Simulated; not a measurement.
# Fe4C4O12, PBE +U: a self-consistent calculation at fixed positions

Program: an electronic-structure code (development build), plane waves with its own PAW datasets. The cell matches entry 9016499 of the Crystallography Open Database, at 0.992 times its volume per atom.

## Input

Lengths are in Å, energies in eV and positions fractional. Keys for the starting density, mixing and convergence are left out.

```yaml
crystal:
  lattice:
    - [2.17994865, -1.25859624, 8.45652541]
    - [-2.17994865, 1.25859624, 4.2282627]
    - [2.17994865, 3.77578873, 0.0]
  atoms:
    - { symbol: Fe, position: [0.0, 0.0, 0.0] }
    - { symbol: Fe, position: [0.5, 0.0, 0.5] }
    - { symbol: Fe, position: [0.0, 0.5, 0.5] }
    - { symbol: Fe, position: [0.5, 0.5, 0.0] }
    - { symbol: C, position: [0.25, 0.25, 0.0] }
    - { symbol: C, position: [0.75, 0.25, 0.5] }
    - { symbol: C, position: [0.25, 0.75, 0.5] }
    - { symbol: C, position: [0.75, 0.75, 0.0] }
    - { symbol: O, position: [0.3946, 0.9608, 0.1446] }
    - { symbol: O, position: [0.8946, 0.9608, 0.6446] }
    - { symbol: O, position: [0.1054, 0.5392, 0.1446] }
    - { symbol: O, position: [0.6054, 0.5392, 0.6446] }
    - { symbol: O, position: [0.25, 0.25, 0.7108] }
    - { symbol: O, position: [0.75, 0.25, 0.2108] }
    - { symbol: O, position: [0.1054, 0.0392, 0.3554] }
    - { symbol: O, position: [0.6054, 0.0392, 0.8554] }
    - { symbol: O, position: [0.3946, 0.4608, 0.3554] }
    - { symbol: O, position: [0.8946, 0.4608, 0.8554] }
    - { symbol: O, position: [0.25, 0.75, 0.7892] }
    - { symbol: O, position: [0.75, 0.75, 0.2892] }
kpoints:
  mp_grid: { grid: [3, 5, 4], shift: [0.0, 0.0, 0.5] }
magnetization:
  spin_polarized: false
scf:
  occupations: { method: fermi_dirac }
hamiltonian:
  pseudopotentials: { kind: paw }
  xc: pbe
  hubbard:
    projectors: all-electron-ortho-atomic
    sites: [{ species: Fe, l: d, u_eff: 1.72 }]
basis:
  ecutwfc: 420
```

## Result

- Free energy: -25718.8413 eV per cell, -1285.9421 eV per atom (its zero depends on the PAW datasets)
- Energy extrapolated to zero smearing: -25718.8410 eV per cell
- Valence electrons: 152
- k-points at the start of the run: 16
- Spin: not polarised

Electrons near each atom are the smooth valence density's integral over a sphere (radii in Å: Fe 1.40, C 1.06, O 0.95). The spheres may overlap, only waves up to 11 Å⁻¹ are summed, and the values aren't ionic charges.

| Atom | Electrons |
|---|---|
| Fe 1 | 17.43 |
| Fe 2 | 17.43 |
| Fe 3 | 17.43 |
| Fe 4 | 17.43 |
| C 5 | 6.32 |
| C 6 | 6.32 |
| C 7 | 6.32 |
| C 8 | 6.32 |
| O 9 | 6.13 |
| O 10 | 6.13 |
| O 11 | 6.13 |
| O 12 | 6.13 |
| O 13 | 6.13 |
| O 14 | 6.13 |
| O 15 | 6.13 |
| O 16 | 6.13 |
| O 17 | 6.13 |
| O 18 | 6.13 |
| O 19 | 6.13 |
| O 20 | 6.13 |

Eigenvalues of the Hubbard occupation matrices (for one spin):

- Fe 1 3d: 0.23 0.23 0.96 0.96 0.96
- Fe 2 3d: 0.23 0.23 0.96 0.96 0.96
- Fe 3 3d: 0.23 0.23 0.96 0.96 0.96
- Fe 4 3d: 0.23 0.23 0.96 0.96 0.96

Long-wave Fourier components of the smooth valence density, as its integral over the cell times exp(-iG·r), in electrons:

| h k l | d, Å | Re | Im |
|---|---|---|---|
| 1 1 -1 | 3.244 | 29.4 | 0.00 |
| 1 1 1 | 3.244 | 29.4 | 0.00 |
| 2 0 0 | 3.244 | 29.4 | 0.00 |
| 3 1 1 | 2.428 | 53.9 | 0.00 |
| 3 1 -1 | 2.428 | 53.9 | 0.00 |
| 2 2 0 | 2.428 | 53.9 | 0.00 |
| 0 0 2 | 2.180 | 23.4 | 0.00 |
| 1 -1 1 | 2.180 | 23.4 | 0.00 |
| 1 -1 -1 | 2.180 | 23.4 | 0.00 |
| 4 2 0 | 2.114 | -8.52 | 0.00 |
| 2 1 2 | 1.938 | 28.1 | 0.00 |
| 2 1 -2 | 1.938 | -28.1 | 0.00 |
| 3 0 1 | 1.938 | -28.1 | 0.00 |
| 3 0 -1 | 1.938 | 28.1 | 0.00 |

This state isn't known to be the ground state.
